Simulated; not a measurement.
# Sb2Na2Ti2O, LDA with spin-orbit coupling: a self-consistent calculation at fixed positions

Program: an electronic-structure code (development build), plane waves with its own PAW datasets. The cell matches entry 1521710 of the Crystallography Open Database, at 1.044 times its volume per atom.

## Input

Lengths are in Å, energies in eV and positions fractional. Keys for the starting density, mixing and convergence are left out.

```yaml
crystal:
  lattice:
    - [-2.10655698, 2.10655698, 8.39960837]
    - [2.10655698, -2.10655698, 8.39960837]
    - [2.10655698, 2.10655698, -8.39960837]
  atoms:
    - { symbol: Sb, position: [0.12149, 0.12149, 0.0] }
    - { symbol: Sb, position: [0.87851, 0.87851, 0.0] }
    - { symbol: Na, position: [0.3188, 0.3188, 0.0] }
    - { symbol: Na, position: [0.6812, 0.6812, 0.0] }
    - { symbol: Ti, position: [0.5, 0.0, 0.5], spin: 1, spin_axis: [0.23637, 0.23637, -0.94248] }
    - { symbol: Ti, position: [0.0, 0.5, 0.5], spin: 1, spin_axis: [0.23637, 0.23637, -0.94248] }
    - { symbol: O, position: [0.5, 0.5, 0.0] }
kpoints:
  mp_grid: { grid: [5, 5, 6], shift: [0.5, 0.5, 0.0] }
magnetization:
  noncollinear: true
  spin_orbit: true
scf:
  occupations: { method: fermi_dirac }
hamiltonian:
  pseudopotentials: { kind: paw_fr }
  xc: lda
basis:
  ecutwfc: 420
```

## Result

- Free energy: -21070.8932 eV per cell, -3010.1276 eV per atom (its zero depends on the PAW datasets)
- Energy extrapolated to zero smearing: -21070.8250 eV per cell
- Valence electrons: 78
- k-points at the start of the run: 48
- Spin: spinor wavefunctions, with every site's spin moment under 0.01 μB

Electrons near each atom are the smooth valence density's integral over a sphere (radii in Å: Sb 1.40, Na 1.40, Ti 1.40, O 0.95). The spheres may overlap, only waves up to 11 Å⁻¹ are summed, and the values aren't ionic charges.

| Atom | Electrons |
|---|---|
| Sb 1 | 13.26 |
| Sb 2 | 13.26 |
| Na 3 | 8.28 |
| Na 4 | 8.28 |
| Ti 5 | 10.95 |
| Ti 6 | 10.95 |
| O 7 | 5.65 |

Long-wave Fourier components of the smooth valence density, as its integral over the cell times exp(-iG·r), in electrons:

| h k l | d, Å | Re | Im |
|---|---|---|---|
| 1 1 -1 | 8.400 | 18.2 | 0.00 |
| 2 2 -2 | 4.200 | -1.64 | 0.00 |
| 0 1 0 | 4.087 | 4.73 | 0.00 |
| 0 1 -1 | 4.087 | 4.73 | 0.00 |
| 1 0 0 | 4.087 | 4.73 | 0.00 |
| 1 0 -1 | 4.087 | 4.73 | 0.00 |
| 1 2 -2 | 3.367 | -4.18 | 0.00 |
| 1 2 -1 | 3.367 | -4.18 | 0.00 |
| 2 1 -2 | 3.367 | -4.18 | 0.00 |
| 2 1 -1 | 3.367 | -4.18 | 0.00 |
| 0 0 1 | 2.979 | 21.0 | 0.00 |
| 1 -1 0 | 2.979 | 21.0 | 0.00 |
| 0 2 -1 | 2.808 | -17.1 | 0.00 |
| 1 1 0 | 2.808 | -17.1 | 0.00 |

This state isn't known to be the ground state.
